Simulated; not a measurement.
# SnTmPd2, r2SCAN: a self-consistent calculation at fixed positions

Program: an electronic-structure code (development build), plane waves with its own PAW datasets. The cell is strained, with displaced atoms. It was generated, and needn't be a real material.

## Input

Lengths are in Å, energies in eV and positions fractional. Keys for the starting density, mixing and convergence are left out.

```yaml
crystal:
  lattice:
    - [-0.008243, 3.367564, 3.366098]
    - [3.398377, -0.0101, 3.367955]
    - [3.394672, 3.365716, -0.006395]
  atoms:
    - { symbol: Sn, position: [0.009112, 0.934602, 0.06973] }
    - { symbol: Tm, position: [0.565976, 0.455659, 0.545279], spin: 2.0 }
    - { symbol: Pd, position: [0.292409, 0.2426, 0.231979], spin: -1.0 }
    - { symbol: Pd, position: [0.696221, 0.718053, 0.809908], spin: 1.0 }
kpoints:
  mp_grid: { grid: [5, 5, 5], shift: [0.5, 0.0, 0.5] }
magnetization:
  spin_polarized: true
scf:
  occupations: { method: fermi_dirac, width: 0.0778 }
hamiltonian:
  pseudopotentials: { kind: paw }
  xc: r2scan
basis:
  ecutwfc: 500
```

## Result

- Free energy: -32935.9223 eV per cell, -8233.9806 eV per atom (its zero depends on the PAW datasets)
- Energy extrapolated to zero smearing: -32935.8855 eV per cell
- Valence electrons: 73
- k-points at the start of the run: 63
- Spin: collinear
- Total spin moment of the cell: about 1.7 μB

Electrons near each atom are the smooth valence density's integral over a sphere (radii in Å: Sn 1.40, Tm 1.40, Pd 1.40). The spheres may overlap, only waves up to 11 Å⁻¹ are summed, and the values aren't ionic charges. The spin moments are the program's own, from other spheres that don't overlap.

| Atom | Electrons | Spin moment, μB |
|---|---|---|
| Sn 1 | 12.33 | 0.00 |
| Tm 2 | 20.96 | 1.69 |
| Pd 3 | 17.39 | 0.00 |
| Pd 4 | 17.40 | 0.00 |

Long-wave Fourier components of the smooth valence density, as its integral over the cell times exp(-iG·r), in electrons:

| h k l | d, Å | Re | Im |
|---|---|---|---|
| 0 1 0 | 3.910 | -10.2 | -1.24 |
| 1 0 0 | 3.907 | -14.7 | 6.35 |
| 0 0 1 | 3.904 | -1.50 | -0.06 |
| 1 1 1 | 3.894 | -2.70 | 6.57 |
| 0 1 1 | 3.401 | 0.53 | -0.15 |
| 1 0 1 | 3.372 | -4.65 | -12.6 |
| 1 1 0 | 3.370 | 1.59 | -2.92 |
| 1 -1 0 | 2.398 | 34.5 | -13.2 |
| 1 0 -1 | 2.395 | 35.2 | 3.34 |
| 1 2 1 | 2.392 | 37.6 | 2.94 |
| 1 1 2 | 2.390 | 34.4 | -13.8 |
| 0 1 -1 | 2.386 | 32.8 | 16.5 |
| 2 1 1 | 2.381 | 32.2 | -9.75 |
| 1 -1 -1 | 2.050 | 1.45 | 4.82 |

This state isn't known to be the ground state. An open f shell has many self-consistent states, and a run often ends in a higher one.
